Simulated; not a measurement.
# S4HgIn2, PBE: a self-consistent calculation at fixed positions

Program: an electronic-structure code (development build), plane waves with its own PAW datasets. The cell is a known structure type with other elements put in, at an estimated volume. It was generated, and needn't be a real material.

## Input

Lengths are in Å, energies in eV and positions fractional. Keys for the starting density, mixing and convergence are left out.

```yaml
crystal:
  lattice:
    - [0.0, 5.567947, 0.0]
    - [5.567947, 0.0, 0.0]
    - [2.783973, 2.783973, -5.699321]
  atoms:
    - { symbol: S, position: [0.367, 0.407, 0.726] }
    - { symbol: S, position: [0.593, 0.093, 0.274] }
    - { symbol: S, position: [0.907, 0.867, 0.726] }
    - { symbol: S, position: [0.133, 0.633, 0.274] }
    - { symbol: Hg, position: [0.0, 0.0, 0.0] }
    - { symbol: In, position: [0.75, 0.25, 0.5] }
    - { symbol: In, position: [0.5, 0.5, 0.0] }
kpoints:
  mp_grid: { grid: [4, 4, 3], shift: [0.0, 0.0, 0.0] }
magnetization:
  spin_polarized: false
scf:
  occupations: { method: gaussian, width: 0.0184 }
  lower_state_search: "off"
hamiltonian:
  pseudopotentials: { kind: paw }
  xc: pbe
basis:
  ecutwfc: 420
```

## Result

- Free energy: -28620.4140 eV per cell, -4088.6306 eV per atom (its zero depends on the PAW datasets)
- Energy extrapolated to zero smearing: -28620.4140 eV per cell
- Valence electrons: 70
- k-points at the start of the run: 26
- Spin: not polarised

Electrons near each atom are the smooth valence density's integral over a sphere (radii in Å: S 1.32, Hg 1.40, In 1.40). The spheres may overlap, only waves up to 11 Å⁻¹ are summed, and the values aren't ionic charges.

| Atom | Electrons |
|---|---|
| S 1 | 5.32 |
| S 2 | 5.32 |
| S 3 | 5.32 |
| S 4 | 5.32 |
| Hg 5 | 18.66 |
| In 6 | 11.53 |
| In 7 | 11.47 |

Long-wave Fourier components of the smooth valence density, as the integral over the cell of the density times exp(-iG·r), in electrons:

| h k l | d, Å | Re | Im |
|---|---|---|---|
| 0 0 1 | 5.699 | 14.3 | 0.00 |
| 0 1 0 | 5.003 | 6.31 | -8.50 |
| 0 1 1 | 5.003 | 6.31 | 8.50 |
| 1 0 0 | 5.003 | 6.31 | 8.50 |
| 1 0 1 | 5.003 | 6.31 | -8.50 |
| 1 1 1 | 3.937 | 14.6 | 0.00 |
| 1 -1 0 | 3.937 | 14.6 | 0.00 |
| 1 1 2 | 3.239 | 29.3 | -11.7 |
| 1 -1 1 | 3.239 | 29.3 | 11.7 |
| 1 -1 -1 | 3.239 | 29.3 | -11.7 |
| 1 1 0 | 3.239 | 29.3 | 11.7 |
| 0 1 2 | 3.138 | 5.18 | -8.43 |
| 0 1 -1 | 3.138 | 5.18 | 8.43 |
| 1 0 2 | 3.138 | 5.18 | 8.43 |

This state isn't known to be the ground state.
